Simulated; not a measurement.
# LuTl3, RPBE: a self-consistent calculation at fixed positions

Program: an electronic-structure code (development build), plane waves with its own PAW datasets. The cell matches entry 1522815 of the Crystallography Open Database, at 1.034 times its volume per atom.

## Input

Lengths are in Å, energies in eV and positions fractional. Keys for the starting density, mixing and convergence are left out.

```yaml
crystal:
  lattice:
    - [4.68920206, 0.0, 0.0]
    - [0.0, 4.68920206, 0.0]
    - [0.0, 0.0, 4.68920206]
  atoms:
    - { symbol: Lu, position: [0.0, 0.0, 0.0] }
    - { symbol: Tl, position: [0.0, 0.5, 0.5] }
    - { symbol: Tl, position: [0.5, 0.0, 0.5] }
    - { symbol: Tl, position: [0.5, 0.5, 0.0] }
kpoints:
  mp_grid: { grid: [4, 4, 4], shift: [0.0, 0.0, 0.0] }
magnetization:
  spin_polarized: false
scf:
  occupations: { method: fermi_dirac }
  lower_state_search: "off"
hamiltonian:
  pseudopotentials: { kind: paw }
  xc: rpbe
basis:
  ecutwfc: 420
```

## Result

- Free energy: -49122.3592 eV per cell, -12280.5898 eV per atom (its zero depends on the PAW datasets)
- Energy extrapolated to zero smearing: -49122.3316 eV per cell
- Valence electrons: 64
- k-points at the start of the run: 10
- Spin: not polarised

Electrons near each atom are the smooth valence density's integral over a sphere (radii in Å: Lu 1.40, Tl 1.40). The spheres may overlap, only waves up to 11 Å⁻¹ are summed, and the values aren't ionic charges.

| Atom | Electrons |
|---|---|
| Lu 1 | 22.76 |
| Tl 2 | 11.34 |
| Tl 3 | 11.34 |
| Tl 4 | 11.34 |

Long-wave Fourier components of the smooth valence density, as its integral over the cell times exp(-iG·r), in electrons:

| h k l | d, Å | Re | Im |
|---|---|---|---|
| 0 0 1 | 4.689 | 11.1 | 0.00 |
| 0 1 0 | 4.689 | 11.1 | 0.00 |
| 1 0 0 | 4.689 | 11.1 | 0.00 |
| 0 1 1 | 3.316 | 10.4 | 0.00 |
| 0 1 -1 | 3.316 | 10.4 | 0.00 |
| 1 0 1 | 3.316 | 10.4 | 0.00 |
| 1 0 -1 | 3.316 | 10.4 | 0.00 |
| 1 1 0 | 3.316 | 10.4 | 0.00 |
| 1 -1 0 | 3.316 | 10.4 | 0.00 |
| 1 1 1 | 2.707 | 34.4 | 0.00 |
| 1 1 -1 | 2.707 | 34.4 | 0.00 |
| 1 -1 1 | 2.707 | 34.4 | 0.00 |
| 1 -1 -1 | 2.707 | 34.4 | 0.00 |
| 0 0 2 | 2.345 | 29.4 | 0.00 |

This state isn't known to be the ground state.
